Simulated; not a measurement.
# COCl4, PBE: a self-consistent calculation at fixed positions

Program: an electronic-structure code (development build), plane waves with its own PAW datasets. The system is an isolated atom, molecule or cluster in a periodic box.

## Input

Lengths are in Å, energies in eV and positions fractional. Keys for the starting density, mixing and convergence are left out.

```yaml
crystal:
  lattice:
    - [12.397938, 0.0, 0.0]
    - [0.0, 12.210981, 0.0]
    - [0.0, 0.0, 11.649554]
  atoms:
    - { symbol: C, position: [0.448624017, 0.487480261, 0.449787408] }
    - { symbol: O, position: [0.558905585, 0.498966115, 0.412584301] }
    - { symbol: Cl, position: [0.442599537, 0.489699565, 0.601339237] }
    - { symbol: Cl, position: [0.374596155, 0.619668575, 0.405423013] }
    - { symbol: Cl, position: [0.381445388, 0.380331425, 0.398660763] }
    - { symbol: Cl, position: [0.625403845, 0.395225761, 0.448618075] }
kpoints:
  mp_grid: { grid: [1, 1, 1], shift: [0.0, 0.0, 0.0] }
magnetization:
  spin_polarized: false
scf:
  occupations: { method: fixed }
  lower_state_search: "off"
hamiltonian:
  pseudopotentials: { kind: paw }
  xc: pbe
basis:
  ecutwfc: 420
```

## Result

- Free energy: -5134.0450 eV per cell, -855.6742 eV per atom (its zero depends on the PAW datasets)
- Valence electrons: 38
- k-points at the start of the run: 1
- Spin: not polarised

Electrons near each atom are the smooth valence density's integral over a sphere (radii in Å: C 1.06, O 0.95, Cl 1.28). The spheres may overlap, only waves up to 11 Å⁻¹ are summed, and the values aren't ionic charges.

| Atom | Electrons |
|---|---|
| C 1 | 4.41 |
| O 2 | 5.92 |
| Cl 3 | 6.35 |
| Cl 4 | 6.18 |
| Cl 5 | 6.47 |
| Cl 6 | 6.72 |

Long-wave Fourier components of the smooth valence density, as the integral over the cell of the density times exp(-iG·r), in electrons:

| h k l | d, Å | Re | Im |
|---|---|---|---|
| 1 0 0 | 12.398 | -29.8 | -5.99 |
| 0 1 0 | 12.211 | -31.5 | -4.76 |
| 0 0 1 | 11.650 | -31.2 | -10.1 |
| 1 1 0 | 8.700 | 27.8 | 7.78 |
| 1 -1 0 | 8.700 | 22.4 | 0.71 |
| 1 0 1 | 8.490 | 22.9 | 11.2 |
| 1 0 -1 | 8.490 | 26.0 | -2.96 |
| 0 1 1 | 8.429 | 24.6 | 11.5 |
| 0 1 -1 | 8.429 | 27.1 | -3.19 |
| 1 1 1 | 6.971 | -21.8 | -12.0 |
| 1 1 -1 | 6.971 | -24.5 | 0.14 |
| 1 -1 1 | 6.971 | -18.5 | -4.07 |
| 1 -1 -1 | 6.971 | -17.8 | 4.45 |
| 2 0 0 | 6.199 | 11.7 | 8.06 |

This state isn't known to be the ground state.
